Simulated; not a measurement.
# O8La4NiLi, PBEsol: a self-consistent calculation at fixed positions

Program: an electronic-structure code (development build), plane waves with its own PAW datasets. The cell is a known structure type with other elements put in, at an estimated volume. It was generated, and needn't be a real material.

## Input

Lengths are in Å, energies in eV and positions fractional. Keys for the starting density, mixing and convergence are left out.

```yaml
crystal:
  lattice:
    - [-5.771756, 0.0, 0.0]
    - [0.0, -5.765652, 0.0]
    - [0.0, 2.882826, 6.237017]
  atoms:
    - { symbol: O, position: [0.747, 0.7532, 0.0] }
    - { symbol: O, position: [0.253, 0.2468, 0.0] }
    - { symbol: O, position: [0.747, 0.2468, 0.0] }
    - { symbol: O, position: [0.253, 0.7532, 0.0] }
    - { symbol: La, position: [0.0, 0.14907, 0.29814] }
    - { symbol: La, position: [0.0, 0.85093, 0.70186] }
    - { symbol: La, position: [0.5, 0.35036, 0.70072] }
    - { symbol: La, position: [0.5, 0.64964, 0.29928] }
    - { symbol: Ni, position: [0.5, 0.0, 0.0] }
    - { symbol: O, position: [0.7508, 0.0, 0.5] }
    - { symbol: O, position: [0.2492, 0.5, 0.5] }
    - { symbol: O, position: [0.2492, 0.0, 0.5] }
    - { symbol: O, position: [0.7508, 0.5, 0.5] }
    - { symbol: Li, position: [0.0, 0.5, 0.0] }
kpoints:
  mp_grid: { grid: [3, 4, 3], shift: [0.0, 0.0, 0.0] }
magnetization:
  spin_polarized: false
scf:
  occupations: { method: fermi_dirac }
  lower_state_search: "off"
hamiltonian:
  pseudopotentials: { kind: paw }
  xc: pbesol
basis:
  ecutwfc: 420
```

## Result

- Free energy: -35158.5271 eV per cell, -2511.3234 eV per atom (its zero depends on the PAW datasets)
- Energy extrapolated to zero smearing: -35158.3911 eV per cell
- Valence electrons: 113
- k-points at the start of the run: 14
- Spin: not polarised

Electrons near each atom are the smooth valence density's integral over a sphere (radii in Å: O 0.95, La 1.40, Ni 1.38, Li 1.40). The spheres may overlap, only waves up to 11 Å⁻¹ are summed, and the values aren't ionic charges.

| Atom | Electrons |
|---|---|
| O 1 | 5.54 |
| O 2 | 5.54 |
| O 3 | 5.54 |
| O 4 | 5.54 |
| La 5 | 8.27 |
| La 6 | 8.27 |
| La 7 | 8.25 |
| La 8 | 8.25 |
| Ni 9 | 17.66 |
| O 10 | 5.67 |
| O 11 | 5.67 |
| O 12 | 5.67 |
| O 13 | 5.67 |
| Li 14 | 3.13 |

Long-wave Fourier components of the smooth valence density, as its integral over the cell times exp(-iG·r), in electrons:

| h k l | d, Å | Re | Im |
|---|---|---|---|
| 0 0 1 | 6.237 | 8.86 | 0.00 |
| 1 0 0 | 5.772 | -14.3 | 0.00 |
| 0 1 0 | 5.234 | 14.2 | 0.00 |
| 0 1 -1 | 5.234 | 14.2 | 0.00 |
| 1 0 1 | 4.236 | -13.5 | 0.00 |
| 1 0 -1 | 4.236 | -13.5 | 0.00 |
| 1 1 0 | 3.877 | -3.19 | 0.00 |
| 1 1 -1 | 3.877 | -3.19 | 0.00 |
| 1 -1 0 | 3.877 | -3.19 | 0.00 |
| 1 -1 1 | 3.877 | -3.19 | 0.00 |
| 0 1 1 | 3.373 | 12.5 | 0.00 |
| 0 1 -2 | 3.373 | 12.5 | 0.00 |
| 0 0 2 | 3.119 | 38.6 | 0.00 |
| 1 1 1 | 2.912 | -29.8 | 0.00 |

This state isn't known to be the ground state.
